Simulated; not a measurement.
# Bi2Rh4Br2Sr2, PBE: a self-consistent calculation at fixed positions

Program: an electronic-structure code (development build), plane waves with its own PAW datasets. The cell is a known structure type with other elements put in, then strained and with its atoms displaced. It was generated, and needn't be a real material.

## Input

Lengths are in Å, energies in eV and positions fractional. Keys for the starting density, mixing and convergence are left out.

```yaml
crystal:
  lattice:
    - [6.113767, 0.04859, 0.04695]
    - [3.002863, -6.628175, 0.044476]
    - [-0.04596, 0.018492, -5.837977]
  atoms:
    - { symbol: Bi, position: [0.082761, 0.847931, 0.752278] }
    - { symbol: Bi, position: [0.92473, 0.167148, 0.234299] }
    - { symbol: Rh, position: [0.240254, 0.007682, 0.019795] }
    - { symbol: Rh, position: [0.773967, 0.003055, 0.486253] }
    - { symbol: Rh, position: [0.754484, 0.002334, 0.008683] }
    - { symbol: Rh, position: [0.22707, 0.006088, 0.48293] }
    - { symbol: Br, position: [0.754567, 0.52059, 0.742066] }
    - { symbol: Br, position: [0.259419, 0.486601, 0.252126] }
    - { symbol: Sr, position: [0.38177, 0.224765, 0.760639] }
    - { symbol: Sr, position: [0.614653, 0.768896, 0.274316] }
kpoints:
  mp_grid: { grid: [3, 3, 3], shift: [0.0, 0.5, 0.5] }
magnetization:
  spin_polarized: false
scf:
  occupations: { method: cold, width: 0.0586 }
  lower_state_search: "off"
hamiltonian:
  pseudopotentials: { kind: paw }
  xc: pbe
basis:
  ecutwfc: 420
```

## Result

- Free energy: -63053.3949 eV per cell, -6305.3395 eV per atom (its zero depends on the PAW datasets)
- Energy extrapolated to zero smearing: -63053.3937 eV per cell
- Valence electrons: 132
- k-points at the start of the run: 14
- Spin: not polarised

Electrons near each atom are the smooth valence density's integral over a sphere (radii in Å: Bi 1.40, Rh 1.40, Br 1.40, Sr 1.40). The spheres may overlap, only waves up to 11 Å⁻¹ are summed, and the values aren't ionic charges.

| Atom | Electrons |
|---|---|
| Bi 1 | 13.55 |
| Bi 2 | 13.91 |
| Rh 3 | 16.96 |
| Rh 4 | 16.80 |
| Rh 5 | 16.79 |
| Rh 6 | 16.92 |
| Br 7 | 6.04 |
| Br 8 | 6.03 |
| Sr 9 | 8.34 |
| Sr 10 | 8.37 |

Long-wave Fourier components of the smooth valence density, as its integral over the cell times exp(-iG·r), in electrons:

| h k l | d, Å | Re | Im |
|---|---|---|---|
| 0 1 0 | 6.652 | 66.0 | -2.20 |
| 0 0 1 | 5.837 | 0.34 | -5.46 |
| 1 0 0 | 5.589 | 15.5 | -0.61 |
| 1 1 0 | 5.521 | 13.3 | -1.92 |
| 0 1 -1 | 4.402 | 7.03 | 1.54 |
| 0 1 1 | 4.373 | -5.32 | -6.21 |
| 1 0 -1 | 4.060 | -9.11 | -0.37 |
| 1 1 -1 | 4.045 | 8.67 | 1.27 |
| 1 0 1 | 4.014 | 6.59 | -0.84 |
| 1 1 1 | 3.978 | -11.5 | 0.19 |
| 1 -1 0 | 3.617 | 14.0 | 0.09 |
| 1 2 0 | 3.562 | 12.0 | -0.19 |
| 0 2 0 | 3.326 | 35.9 | -2.84 |
| 1 -1 -1 | 3.080 | -31.4 | 0.23 |

This state isn't known to be the ground state.
